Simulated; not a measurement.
# Au6As5Tl4, PBE: a self-consistent calculation at fixed positions

Program: an electronic-structure code (development build), plane waves with its own PAW datasets. The cell is a known structure type with other elements put in, at an estimated volume. It was generated, and needn't be a real material.

## Input

Lengths are in Å, energies in eV and positions fractional. Keys for the starting density, mixing and convergence are left out.

```yaml
crystal:
  lattice:
    - [9.644161, 0.0, 0.0]
    - [-4.82208, 8.35209, 0.0]
    - [0.0, 0.0, 4.980729]
  atoms:
    - { symbol: Au, position: [0.7142, 0.5444, 0.077] }
    - { symbol: Au, position: [0.4556, 0.1698, 0.077] }
    - { symbol: Au, position: [0.8302, 0.2858, 0.077] }
    - { symbol: Au, position: [0.5444, 0.7142, 0.077] }
    - { symbol: Au, position: [0.1698, 0.4556, 0.077] }
    - { symbol: Au, position: [0.2858, 0.8302, 0.077] }
    - { symbol: As, position: [0.752, 0.752, 0.305] }
    - { symbol: As, position: [0.248, 0.0, 0.305] }
    - { symbol: As, position: [0.0, 0.248, 0.305] }
    - { symbol: Tl, position: [0.0, 0.0, 0.835] }
    - { symbol: Tl, position: [0.0, 0.6009, 0.552] }
    - { symbol: Tl, position: [0.3991, 0.3991, 0.552] }
    - { symbol: Tl, position: [0.6009, 0.0, 0.552] }
    - { symbol: As, position: [0.3333, 0.6667, 0.85] }
    - { symbol: As, position: [0.6667, 0.3333, 0.85] }
kpoints:
  mp_grid: { grid: [2, 2, 4], shift: [0.0, 0.0, 0.0] }
magnetization:
  spin_polarized: false
scf:
  occupations: { method: cold, width: 0.0345 }
  lower_state_search: "off"
hamiltonian:
  pseudopotentials: { kind: paw }
  xc: pbe
basis:
  ecutwfc: 420
```

## Result

- Free energy: -148942.7368 eV per cell, -9929.5158 eV per atom (its zero depends on the PAW datasets)
- Energy extrapolated to zero smearing: -148942.7369 eV per cell
- Valence electrons: 241
- k-points at the start of the run: 9
- Spin: not polarised

Electrons near each atom are the smooth valence density's integral over a sphere (radii in Å: Au 1.40, As 1.40, Tl 1.40). The spheres may overlap, only waves up to 11 Å⁻¹ are summed, and the values aren't ionic charges.

| Atom | Electrons |
|---|---|
| Au 1 | 18.32 |
| Au 2 | 18.32 |
| Au 3 | 18.32 |
| Au 4 | 18.32 |
| Au 5 | 18.32 |
| Au 6 | 18.32 |
| As 7 | 14.67 |
| As 8 | 14.67 |
| As 9 | 14.67 |
| Tl 10 | 11.11 |
| Tl 11 | 11.15 |
| Tl 12 | 11.15 |
| Tl 13 | 11.15 |
| As 14 | 15.25 |
| As 15 | 15.25 |

Long-wave Fourier components of the smooth valence density, as its integral over the cell times exp(-iG·r), in electrons:

| h k l | d, Å | Re | Im |
|---|---|---|---|
| 1 0 0 | 8.352 | -19.9 | 0.00 |
| 0 1 0 | 8.352 | -19.9 | 0.00 |
| 1 -1 0 | 8.352 | -19.9 | 0.00 |
| 0 0 1 | 4.981 | 62.2 | -41.0 |
| 1 1 0 | 4.822 | 9.45 | -33.5 |
| 2 -1 0 | 4.822 | 9.45 | 33.5 |
| 1 -2 0 | 4.822 | 9.45 | -33.5 |
| 0 1 1 | 4.278 | -19.7 | -5.67 |
| 0 1 -1 | 4.278 | -19.7 | 5.67 |
| 1 0 1 | 4.278 | -19.7 | -5.67 |
| 1 0 -1 | 4.278 | -19.7 | 5.67 |
| 1 -1 1 | 4.278 | -19.7 | -5.67 |
| 1 -1 -1 | 4.278 | -19.7 | 5.67 |
| 2 0 0 | 4.176 | -17.5 | 0.00 |

This state isn't known to be the ground state.
